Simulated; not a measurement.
# IrNaO2, PBE: a self-consistent calculation at fixed positions

Program: an electronic-structure code (development build), plane waves with its own PAW datasets. The cell is a known structure type with other elements put in, then strained and with its atoms displaced. It was generated, and needn't be a real material.

## Input

Lengths are in Å, energies in eV and positions fractional. Keys for the starting density, mixing and convergence are left out.

```yaml
crystal:
  lattice:
    - [1.588445, 2.718681, -0.005133]
    - [-1.533744, 2.687099, -0.0597]
    - [0.081154, -1.870099, 5.62953]
  atoms:
    - { symbol: Ir, position: [0.508916, 0.456252, 0.491303] }
    - { symbol: Na, position: [0.000293, 0.96819, 0.012023] }
    - { symbol: O, position: [0.244083, 0.239667, 0.718572] }
    - { symbol: O, position: [0.792533, 0.744948, 0.31067] }
kpoints:
  mp_grid: { grid: [7, 7, 3], shift: [0.5, 0.5, 0.5] }
magnetization:
  spin_polarized: false
scf:
  occupations: { method: fermi_dirac }
  lower_state_search: "off"
hamiltonian:
  pseudopotentials: { kind: paw }
  xc: pbe
basis:
  ecutwfc: 420
```

## Result

- Free energy: -14554.8558 eV per cell, -3638.7139 eV per atom (its zero depends on the PAW datasets)
- Energy extrapolated to zero smearing: -14554.8554 eV per cell
- Valence electrons: 38
- k-points at the start of the run: 74
- Spin: not polarised

Electrons near each atom are the smooth valence density's integral over a sphere (radii in Å: Ir 1.40, Na 1.40, O 0.95). The spheres may overlap, only waves up to 11 Å⁻¹ are summed, and the values aren't ionic charges.

| Atom | Electrons |
|---|---|
| Ir 1 | 16.12 |
| Na 2 | 8.39 |
| O 3 | 5.60 |
| O 4 | 5.71 |

Long-wave Fourier components of the smooth valence density, as its integral over the cell times exp(-iG·r), in electrons:

| h k l | d, Å | Re | Im |
|---|---|---|---|
| 0 0 1 | 5.604 | -9.47 | -1.05 |
| 0 0 2 | 2.802 | 8.45 | 1.36 |
| 1 0 0 | 2.700 | -1.29 | 0.33 |
| 1 1 -1 | 2.678 | -1.60 | 0.33 |
| 0 1 0 | 2.627 | -2.04 | -1.09 |
| 0 1 -1 | 2.584 | 6.68 | 2.47 |
| 1 0 -1 | 2.580 | 6.75 | -0.30 |
| 1 1 0 | 2.554 | 6.46 | 3.58 |
| 1 0 1 | 2.307 | 19.4 | -1.76 |
| 1 1 -2 | 2.299 | 19.1 | 3.52 |
| 0 1 1 | 2.216 | 18.6 | 2.66 |
| 0 1 -2 | 2.140 | 2.15 | 1.64 |
| 1 0 -2 | 2.099 | 1.78 | 2.05 |
| 1 1 1 | 2.081 | 2.17 | -1.44 |

This state isn't known to be the ground state.
